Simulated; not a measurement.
# Zr12C3, a composed functional: a self-consistent calculation at fixed positions

Program: an electronic-structure code (development build), plane waves with its own PAW datasets. The cell is disordered. It was generated, and needn't be a real material.

## Input

Lengths are in Å, energies in eV and positions fractional. Keys for the starting density, mixing and convergence are left out.

```yaml
crystal:
  lattice:
    - [6.335996, -1.389803, -0.346823]
    - [-0.041526, 5.918977, -0.388971]
    - [-1.211467, -1.478453, 7.609596]
  atoms:
    - { symbol: Zr, position: [0.078945, 0.044807, 0.421532] }
    - { symbol: Zr, position: [0.357239, 0.823484, 0.241476] }
    - { symbol: Zr, position: [0.030974, 0.08399, 0.775133] }
    - { symbol: Zr, position: [0.183826, 0.70093, 0.864829] }
    - { symbol: Zr, position: [0.704941, 0.756416, 0.474935] }
    - { symbol: Zr, position: [0.782498, 0.429373, 0.89746] }
    - { symbol: C, position: [0.581161, 0.19717, 0.073877] }
    - { symbol: C, position: [0.590134, 0.662828, 0.094401] }
    - { symbol: Zr, position: [0.387101, 0.319473, 0.280071] }
    - { symbol: Zr, position: [0.41233, 0.42817, 0.657923] }
    - { symbol: Zr, position: [0.936864, 0.179067, 0.121008] }
    - { symbol: Zr, position: [0.747911, 0.264337, 0.518587] }
    - { symbol: Zr, position: [0.093714, 0.581449, 0.445256] }
    - { symbol: Zr, position: [0.587802, 0.930361, 0.81033] }
    - { symbol: C, position: [0.884503, 0.818722, 0.913888] }
kpoints:
  mp_grid: { grid: [3, 3, 3], shift: [0.0, 0.5, 0.0] }
magnetization:
  spin_polarized: false
scf:
  occupations: { method: gaussian, width: 0.0108 }
  lower_state_search: "off"
hamiltonian:
  pseudopotentials: { kind: paw }
  xc: { exchange: { rpw86: 0.47, slater: 0.53 }, correlation: vwn5 }
basis:
  ecutwfc: 420
```

## Result

- Free energy: -50747.0430 eV per cell, -3383.1362 eV per atom (its zero depends on the PAW datasets)
- Energy extrapolated to zero smearing: -50747.0422 eV per cell
- Valence electrons: 156
- k-points at the start of the run: 14
- Spin: not polarised

Electrons near each atom are the smooth valence density's integral over a sphere (radii in Å: Zr 1.40, C 1.06). The spheres may overlap, only waves up to 11 Å⁻¹ are summed, and the values aren't ionic charges.

| Atom | Electrons |
|---|---|
| Zr 1 | 10.62 |
| Zr 2 | 10.36 |
| Zr 3 | 10.46 |
| Zr 4 | 10.37 |
| Zr 5 | 10.44 |
| Zr 6 | 10.47 |
| C 7 | 3.60 |
| C 8 | 3.37 |
| Zr 9 | 10.48 |
| Zr 10 | 10.52 |
| Zr 11 | 10.51 |
| Zr 12 | 10.42 |
| Zr 13 | 10.42 |
| Zr 14 | 10.48 |
| C 15 | 3.87 |

Long-wave Fourier components of the smooth valence density, as its integral over the cell times exp(-iG·r), in electrons:

| h k l | d, Å | Re | Im |
|---|---|---|---|
| 0 0 1 | 7.394 | -9.22 | 4.35 |
| 1 0 0 | 6.173 | 4.97 | 3.62 |
| 0 1 0 | 5.530 | 2.26 | -3.85 |
| 1 0 -1 | 5.384 | 11.1 | 0.98 |
| 0 1 -1 | 5.236 | 9.44 | 3.61 |
| 1 -1 0 | 4.814 | 1.00 | 8.97 |
| 1 0 1 | 4.281 | -10.9 | 8.38 |
| 1 -1 1 | 4.189 | -12.7 | -0.01 |
| 0 1 1 | 3.908 | 0.77 | 0.16 |
| 1 -1 -1 | 3.895 | -10.7 | 1.34 |
| 1 1 -1 | 3.821 | 9.62 | -11.0 |
| 0 0 2 | 3.697 | 0.27 | 18.6 |
| 1 1 0 | 3.658 | 17.8 | -2.63 |
| 0 1 -2 | 3.607 | 7.10 | -1.12 |

This state isn't known to be the ground state.
